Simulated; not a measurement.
# Cd2Ir3Sc, r2SCAN: a self-consistent calculation at fixed positions

Program: an electronic-structure code (development build), plane waves with its own PAW datasets. The cell is a crystal's, with a point defect. It was generated, and needn't be a real material.

## Input

Lengths are in Å, energies in eV and positions fractional. Keys for the starting density, mixing and convergence are left out.

```yaml
crystal:
  lattice:
    - [6.338511, -0.122081, 0.001684]
    - [3.275098, -5.354647, -0.016684]
    - [0.075134, -0.013052, -3.354512]
  atoms:
    - { symbol: Cd, position: [0.345797, 0.336362, 0.007399] }
    - { symbol: Ir, position: [0.676428, 0.674105, 0.004645] }
    - { symbol: Ir, position: [0.513513, 0.485163, 0.517442] }
    - { symbol: Cd, position: [0.010345, 0.487959, 0.49903] }
    - { symbol: Ir, position: [0.488253, 0.010238, 0.487941] }
    - { symbol: Sc, position: [0.997586, 0.005979, 0.985433] }
kpoints:
  mp_grid: { grid: [4, 4, 5], shift: [0.5, 0.5, 0.0] }
magnetization:
  spin_polarized: false
scf:
  occupations: { method: fermi_dirac }
  lower_state_search: "off"
hamiltonian:
  pseudopotentials: { kind: paw }
  xc: r2scan
basis:
  ecutwfc: 500
```

## Result

- Free energy: -54517.4948 eV per cell, -9086.2491 eV per atom (its zero depends on the PAW datasets)
- Energy extrapolated to zero smearing: -54517.3938 eV per cell
- Valence electrons: 102
- k-points at the start of the run: 40
- Spin: not polarised

Electrons near each atom are the smooth valence density's integral over a sphere (radii in Å: Cd 1.40, Ir 1.40, Sc 1.40). The spheres may overlap, only waves up to 11 Å⁻¹ are summed, and the values aren't ionic charges.

| Atom | Electrons |
|---|---|
| Cd 1 | 19.75 |
| Ir 2 | 16.41 |
| Ir 3 | 16.12 |
| Cd 4 | 19.33 |
| Ir 5 | 16.29 |
| Sc 6 | 9.14 |

Long-wave Fourier components of the smooth valence density, as its integral over the cell times exp(-iG·r), in electrons:

| h k l | d, Å | Re | Im |
|---|---|---|---|
| 1 1 0 | 5.530 | -24.3 | 3.94 |
| 1 0 0 | 5.343 | -18.5 | -2.41 |
| 0 1 0 | 5.290 | -24.0 | -6.15 |
| 0 0 1 | 3.354 | -4.33 | -0.08 |
| 2 1 0 | 3.167 | 16.5 | -1.86 |
| 1 2 0 | 3.134 | 23.4 | -2.93 |
| 1 -1 0 | 3.031 | 16.2 | -1.93 |
| 1 1 1 | 2.897 | 8.30 | 7.00 |
| 1 0 1 | 2.860 | -0.20 | -0.70 |
| 0 1 1 | 2.842 | 7.45 | -1.10 |
| 1 1 -1 | 2.840 | 7.58 | 1.34 |
| 0 1 -1 | 2.824 | 7.85 | 0.25 |
| 1 0 -1 | 2.822 | 0.53 | -1.93 |
| 2 2 0 | 2.765 | 25.8 | -0.51 |

This state isn't known to be the ground state.
